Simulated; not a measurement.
# Er3In3Cr3, a composed functional: a self-consistent calculation at fixed positions

Program: an electronic-structure code (development build), plane waves with its own PAW datasets. The cell is a known structure type with other elements put in, at an estimated volume. It was generated, and needn't be a real material.

## Input

Lengths are in Å, energies in eV and positions fractional. Keys for the starting density, mixing and convergence are left out.

```yaml
crystal:
  lattice:
    - [7.498758, 0.0, 0.0]
    - [-3.749379, 6.494115, 0.0]
    - [0.0, 0.0, 3.857465]
  atoms:
    - { symbol: Er, position: [0.59458, 0.0, 0.5] }
    - { symbol: Er, position: [0.40542, 0.40542, 0.5] }
    - { symbol: Er, position: [0.0, 0.59458, 0.5] }
    - { symbol: In, position: [0.25803, 0.0, 0.0] }
    - { symbol: In, position: [0.74197, 0.74197, 0.0] }
    - { symbol: In, position: [0.0, 0.25803, 0.0] }
    - { symbol: Cr, position: [0.3333, 0.6667, 0.0] }
    - { symbol: Cr, position: [0.6667, 0.3333, 0.0] }
    - { symbol: Cr, position: [0.0, 0.0, 0.5] }
kpoints:
  mp_grid: { grid: [3, 3, 5], shift: [0.0, 0.0, 0.5] }
magnetization:
  spin_polarized: false
scf:
  occupations: { method: fermi_dirac, width: 0.0259 }
  lower_state_search: "off"
hamiltonian:
  pseudopotentials: { kind: paw }
  xc: { exchange: { rpw86: 0.5, rpbe: 0.5 }, correlation: pbe }
basis:
  ecutwfc: 420
```

## Result

- Free energy: -63425.3881 eV per cell, -7047.2653 eV per atom (its zero depends on the PAW datasets)
- Energy extrapolated to zero smearing: -63425.3296 eV per cell
- Valence electrons: 147
- k-points at the start of the run: 12
- Spin: not polarised

Electrons near each atom are the smooth valence density's integral over a sphere (radii in Å: Er 1.40, In 1.40, Cr 1.40). The spheres may overlap, only waves up to 11 Å⁻¹ are summed, and the values aren't ionic charges.

| Atom | Electrons |
|---|---|
| Er 1 | 20.09 |
| Er 2 | 20.09 |
| Er 3 | 20.09 |
| In 4 | 11.67 |
| In 5 | 11.67 |
| In 6 | 11.67 |
| Cr 7 | 13.21 |
| Cr 8 | 13.21 |
| Cr 9 | 13.35 |

Long-wave Fourier components of the smooth valence density, as its integral over the cell times exp(-iG·r), in electrons:

| h k l | d, Å | Re | Im |
|---|---|---|---|
| 0 1 0 | 6.494 | -2.78 | 0.00 |
| 1 0 0 | 6.494 | -2.78 | 0.00 |
| 1 -1 0 | 6.494 | -2.80 | 0.00 |
| 0 0 1 | 3.857 | -11.9 | 0.00 |
| 1 1 0 | 3.749 | 1.03 | 14.9 |
| 1 -2 0 | 3.749 | 1.03 | 14.9 |
| 2 -1 0 | 3.749 | 1.03 | -14.9 |
| 0 1 1 | 3.317 | -2.47 | 0.00 |
| 0 1 -1 | 3.317 | -2.47 | 0.00 |
| 1 0 1 | 3.317 | -2.47 | 0.00 |
| 1 0 -1 | 3.317 | -2.47 | 0.00 |
| 1 -1 1 | 3.317 | -2.48 | 0.00 |
| 1 -1 -1 | 3.317 | -2.48 | 0.00 |
| 0 2 0 | 3.247 | 18.6 | 0.00 |

This state isn't known to be the ground state.
